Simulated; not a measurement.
# SmIn4Rh2, PBE: a self-consistent calculation at fixed positions

Program: an electronic-structure code (development build), plane waves with its own PAW datasets. The cell is a crystal's, with a point defect. It was generated, and needn't be a real material.

## Input

Lengths are in Å, energies in eV and positions fractional. Keys for the starting density, mixing and convergence are left out.

```yaml
crystal:
  lattice:
    - [4.361946, -4.8e-05, -0.024316]
    - [2.181029, -5.006184, 0.011517]
    - [0.043754, 0.036982, -7.710552]
  atoms:
    - { symbol: Sm, position: [0.93104, 0.130335, 0.248748] }
    - { symbol: In, position: [0.357568, 0.287143, 0.933999] }
    - { symbol: In, position: [0.637278, 0.717711, 0.449724] }
    - { symbol: In, position: [0.639824, 0.719714, 0.055966] }
    - { symbol: In, position: [0.37729, 0.278828, 0.547843] }
    - { symbol: Rh, position: [0.8023, 0.435042, 0.746242] }
    - { symbol: Rh, position: [0.201407, 0.576402, 0.25914] }
kpoints:
  mp_grid: { grid: [5, 4, 3], shift: [0.5, 0.0, 0.0] }
magnetization:
  spin_polarized: true
scf:
  occupations: { method: fermi_dirac }
hamiltonian:
  pseudopotentials: { kind: paw }
  xc: pbe
basis:
  ecutwfc: 420
```

## Result

- Free energy: -43443.3916 eV per cell, -6206.1988 eV per atom (its zero depends on the PAW datasets)
- Energy extrapolated to zero smearing: -43443.2254 eV per cell
- Valence electrons: 102
- k-points at the start of the run: 31
- Spin: collinear
- Total spin moment of the cell: about 5.6 μB

Electrons near each atom are the smooth valence density's integral over a sphere (radii in Å: Sm 1.40, In 1.40, Rh 1.40). The spheres may overlap, only waves up to 11 Å⁻¹ are summed, and the values aren't ionic charges. The spin moments are the program's own, from other spheres that don't overlap.

| Atom | Electrons | Spin moment, μB |
|---|---|---|
| Sm 1 | 13.83 | 5.49 |
| In 2 | 11.53 | 0.00 |
| In 3 | 11.60 | -0.01 |
| In 4 | 11.55 | 0.00 |
| In 5 | 11.59 | 0.00 |
| Rh 6 | 16.20 | -0.02 |
| Rh 7 | 16.41 | -0.08 |

Long-wave Fourier components of the smooth valence density, as its integral over the cell times exp(-iG·r), in electrons:

| h k l | d, Å | Re | Im |
|---|---|---|---|
| 0 0 1 | 7.710 | -1.78 | -13.7 |
| 0 1 0 | 5.006 | -25.7 | -8.03 |
| 0 1 -1 | 4.217 | -15.1 | 8.36 |
| 0 1 1 | 4.180 | 16.6 | -8.14 |
| 1 1 0 | 3.999 | -9.04 | -3.72 |
| 1 0 0 | 3.999 | -6.39 | 4.98 |
| 0 0 2 | 3.855 | -8.31 | 1.76 |
| 1 0 1 | 3.570 | -9.20 | -9.18 |
| 1 1 1 | 3.559 | 10.6 | -11.3 |
| 1 1 -1 | 3.540 | -11.5 | 9.58 |
| 1 0 -1 | 3.529 | 10.9 | 9.13 |
| 0 1 -2 | 3.068 | 8.05 | 7.55 |
| 0 1 2 | 3.040 | 9.57 | 5.01 |
| 1 0 2 | 2.795 | -24.8 | -2.79 |

This state isn't known to be the ground state. An open f shell has many self-consistent states, and a run often ends in a higher one.
